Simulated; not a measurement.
# Mn2SrS2, a composed functional: a self-consistent calculation at fixed positions

Program: an electronic-structure code (development build), plane waves with its own PAW datasets. The cell is a known structure type with other elements put in, at an estimated volume. It was generated, and needn't be a real material.

## Input

Lengths are in Å, energies in eV and positions fractional. Keys for the starting density, mixing and convergence are left out.

```yaml
crystal:
  lattice:
    - [0.0, 4.257255, 0.0]
    - [4.257255, 0.0, 0.0]
    - [2.128628, 2.128628, -5.142899]
  atoms:
    - { symbol: Mn, position: [0.75, 0.25, 0.5], spin: 4.5 }
    - { symbol: Mn, position: [0.25, 0.75, 0.5], spin: 4.5 }
    - { symbol: Sr, position: [0.0, 0.0, 0.0] }
    - { symbol: S, position: [0.375, 0.375, 0.25] }
    - { symbol: S, position: [0.625, 0.625, 0.75] }
kpoints:
  mp_grid: { grid: [5, 5, 4], shift: [0, 0, 0] }
magnetization:
  spin_polarized: true
scf:
  occupations: { method: gaussian, width: 0.0242 }
hamiltonian:
  pseudopotentials: { kind: paw }
  xc:
    exchange: pbe
    correlation: pbe
    exx: { coeff: 0.245, omega: 0.322 }
basis:
  ecutwfc: 420
```

## Result

- Free energy: -13151.0402 eV per cell, -2630.2080 eV per atom (its zero depends on the PAW datasets)
- Energy extrapolated to zero smearing: -13151.0400 eV per cell
- Valence electrons: 52
- k-points at the start of the run: 33
- Spin: collinear
- Total spin moment of the cell: about 8.1 μB

Electrons near each atom are the smooth valence density's integral over a sphere (radii in Å: Mn 1.40, Sr 1.40, S 1.32). The spheres may overlap, only waves up to 11 Å⁻¹ are summed, and the values aren't ionic charges. The spin moments are the program's own, from other spheres that don't overlap.

| Atom | Electrons | Spin moment, μB |
|---|---|---|
| Mn 1 | 14.28 | 3.89 |
| Mn 2 | 14.28 | 3.89 |
| Sr 3 | 8.06 | -0.11 |
| S 4 | 5.49 | 0.08 |
| S 5 | 5.49 | 0.08 |

Long-wave Fourier components of the smooth valence density, as its integral over the cell times exp(-iG·r), in electrons:

| h k l | d, Å | Re | Im |
|---|---|---|---|
| 0 0 1 | 5.143 | -18.8 | 0.00 |
| 0 1 0 | 3.934 | 0.73 | 0.00 |
| 0 1 1 | 3.934 | 0.73 | 0.00 |
| 1 0 0 | 3.934 | 0.73 | 0.00 |
| 1 0 1 | 3.934 | 0.73 | 0.00 |
| 1 1 1 | 3.010 | -10.8 | 0.00 |
| 1 -1 0 | 3.010 | -10.8 | 0.00 |
| 0 1 2 | 2.670 | 6.88 | 0.00 |
| 0 1 -1 | 2.670 | 6.89 | 0.00 |
| 1 0 2 | 2.670 | 6.88 | 0.00 |
| 1 0 -1 | 2.670 | 6.89 | 0.00 |
| 1 1 0 | 2.598 | 22.7 | 0.00 |
| 1 1 2 | 2.598 | 22.7 | 0.00 |
| 1 -1 1 | 2.598 | 22.7 | 0.00 |

This state isn't known to be the ground state.
